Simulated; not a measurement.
# Sc2Rh2ZnNiCu2, a composed functional: a self-consistent calculation at fixed positions

Program: an electronic-structure code (development build), plane waves with its own PAW datasets. The cell is a stack of two films. It was generated, and needn't be a real material.

## Input

Lengths are in Å, energies in eV and positions fractional. Keys for the starting density, mixing and convergence are left out.

```yaml
crystal:
  lattice:
    - [3.530297, 0.090452, -0.007038]
    - [0.090452, 3.397945, -0.047364]
    - [-0.021494, -0.144636, 10.45171]
  atoms:
    - { symbol: Sc, position: [0.055184, 0.622415, 0.064197] }
    - { symbol: Sc, position: [0.05083, 0.628552, 0.332181] }
    - { symbol: Rh, position: [0.574735, 0.125292, 0.20701] }
    - { symbol: Rh, position: [0.551513, 0.116406, 0.472411] }
    - { symbol: Zn, position: [0.925405, 0.847181, 0.862837] }
    - { symbol: Ni, position: [0.953138, 0.345509, 0.668389] }
    - { symbol: Cu, position: [0.438792, 0.339813, 0.86346] }
    - { symbol: Cu, position: [0.436697, 0.826749, 0.664747] }
kpoints:
  mp_grid: { grid: [5, 5, 2], shift: [0.5, 0.0, 0.0] }
magnetization:
  spin_polarized: false
scf:
  occupations: { method: fermi_dirac }
  lower_state_search: "off"
hamiltonian:
  pseudopotentials: { kind: paw }
  xc: { exchange: r2scan, correlation: pbe }
basis:
  ecutwfc: 500
```

## Result

- Free energy: -39541.5886 eV per cell, -4942.6986 eV per atom (its zero depends on the PAW datasets)
- Energy extrapolated to zero smearing: -39541.5037 eV per cell
- Valence electrons: 124
- k-points at the start of the run: 26
- Spin: not polarised

Electrons near each atom are the smooth valence density's integral over a sphere (radii in Å: Sc 1.40, Rh 1.40, Zn 1.40, Ni 1.38, Cu 1.40). The spheres may overlap, only waves up to 11 Å⁻¹ are summed, and the values aren't ionic charges.

| Atom | Electrons |
|---|---|
| Sc 1 | 9.69 |
| Sc 2 | 9.62 |
| Rh 3 | 16.35 |
| Rh 4 | 16.22 |
| Zn 5 | 11.67 |
| Ni 6 | 17.60 |
| Cu 7 | 18.70 |
| Cu 8 | 18.80 |

Long-wave Fourier components of the smooth valence density, as its integral over the cell times exp(-iG·r), in electrons:

| h k l | d, Å | Re | Im |
|---|---|---|---|
| 0 0 1 | 10.449 | -5.73 | 22.4 |
| 0 0 2 | 5.224 | -18.0 | -2.95 |
| 1 0 0 | 3.527 | -15.5 | 1.21 |
| 0 0 3 | 3.483 | -0.32 | 9.12 |
| 0 1 0 | 3.393 | 3.31 | -10.3 |
| 1 0 -1 | 3.344 | 1.53 | -2.44 |
| 1 0 1 | 3.338 | 12.9 | -4.49 |
| 0 1 -1 | 3.254 | -9.76 | 9.10 |
| 0 1 1 | 3.202 | -10.2 | -4.12 |
| 1 0 -2 | 2.927 | -1.44 | 2.44 |
| 1 0 2 | 2.919 | 1.66 | -3.53 |
| 0 1 -2 | 2.882 | -3.58 | 4.77 |
| 0 1 2 | 2.811 | 6.03 | -2.98 |
| 0 0 4 | 2.612 | -24.8 | 20.6 |

This state isn't known to be the ground state.
